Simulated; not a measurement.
# Sb4V2O10, r2SCAN: a self-consistent calculation at fixed positions

Program: an electronic-structure code (development build), plane waves with its own PAW datasets. The cell is strained, with displaced atoms. It was generated, and needn't be a real material.

## Input

Lengths are in Å, energies in eV and positions fractional. Keys for the starting density, mixing and convergence are left out.

```yaml
crystal:
  lattice:
    - [9.3123366, 2.46161354, 0.01907768]
    - [9.31805419, -2.48307539, 0.0404863]
    - [0.49316495, 0.02388143, -5.60555567]
  atoms:
    - { symbol: Sb, position: [0.89159645, 0.42311218, 0.8418822] }
    - { symbol: Sb, position: [0.55178488, 0.13466355, 0.64308989] }
    - { symbol: Sb, position: [0.11406088, 0.56241172, 0.15924721] }
    - { symbol: Sb, position: [0.43440474, 0.88404829, 0.35603566] }
    - { symbol: V, position: [0.37242254, 0.62851066, 0.73004082] }
    - { symbol: V, position: [0.6367291, 0.37911461, 0.2420412] }
    - { symbol: O, position: [0.05275581, 0.94474138, 0.74699415] }
    - { symbol: O, position: [0.96578071, 0.03429688, 0.24409135] }
    - { symbol: O, position: [0.54705421, 0.5882078, 0.97011344] }
    - { symbol: O, position: [0.40867764, 0.45200289, 0.52997108] }
    - { symbol: O, position: [0.41982781, 0.42724634, 0.03729349] }
    - { symbol: O, position: [0.58679498, 0.56458538, 0.4741072] }
    - { symbol: O, position: [0.63274495, 0.78695382, 0.65178572] }
    - { symbol: O, position: [0.1982537, 0.39030244, 0.84015471] }
    - { symbol: O, position: [0.39824259, 0.18607678, 0.3511138] }
    - { symbol: O, position: [0.78721599, 0.62647734, 0.15418624] }
kpoints:
  mp_grid: { grid: [4, 4, 3], shift: [0.0, 0.5, 0.0] }
magnetization:
  spin_polarized: false
scf:
  occupations: { method: fermi_dirac }
  lower_state_search: "off"
hamiltonian:
  pseudopotentials: { kind: paw }
  xc: r2scan
basis:
  ecutwfc: 500
```

## Result

- Free energy: -37517.5944 eV per cell, -2344.8496 eV per atom (its zero depends on the PAW datasets)
- Energy extrapolated to zero smearing: -37517.5279 eV per cell
- Valence electrons: 146
- k-points at the start of the run: 24
- Spin: not polarised

Electrons near each atom are the smooth valence density's integral over a sphere (radii in Å: Sb 1.40, V 1.40, O 0.95). The spheres may overlap, only waves up to 11 Å⁻¹ are summed, and the values aren't ionic charges.

| Atom | Electrons |
|---|---|
| Sb 1 | 12.89 |
| Sb 2 | 13.15 |
| Sb 3 | 13.05 |
| Sb 4 | 13.11 |
| V 5 | 13.75 |
| V 6 | 13.12 |
| O 7 | 5.75 |
| O 8 | 5.63 |
| O 9 | 5.73 |
| O 10 | 5.76 |
| O 11 | 5.70 |
| O 12 | 5.77 |
| O 13 | 5.65 |
| O 14 | 5.68 |
| O 15 | 5.69 |
| O 16 | 5.65 |

Long-wave Fourier components of the smooth valence density, as its integral over the cell times exp(-iG·r), in electrons:

| h k l | d, Å | Re | Im |
|---|---|---|---|
| 1 1 0 | 9.282 | 7.32 | -0.95 |
| 0 0 1 | 5.607 | -3.06 | -0.15 |
| 1 1 1 | 4.989 | 0.12 | 0.72 |
| 0 1 0 | 4.782 | -33.0 | 0.87 |
| 1 0 0 | 4.774 | -31.4 | -1.66 |
| 2 2 0 | 4.641 | 6.17 | -2.60 |
| 1 1 -1 | 4.629 | 0.45 | -0.59 |
| 1 2 0 | 3.869 | 10.3 | 0.99 |
| 2 1 0 | 3.857 | 12.8 | -0.87 |
| 2 2 1 | 3.733 | -1.86 | -1.30 |
| 1 0 1 | 3.690 | 28.2 | 0.94 |
| 0 1 1 | 3.663 | -23.2 | -2.01 |
| 0 1 -1 | 3.615 | -23.0 | 0.04 |
| 1 0 -1 | 3.582 | 22.7 | 0.34 |

This state isn't known to be the ground state.
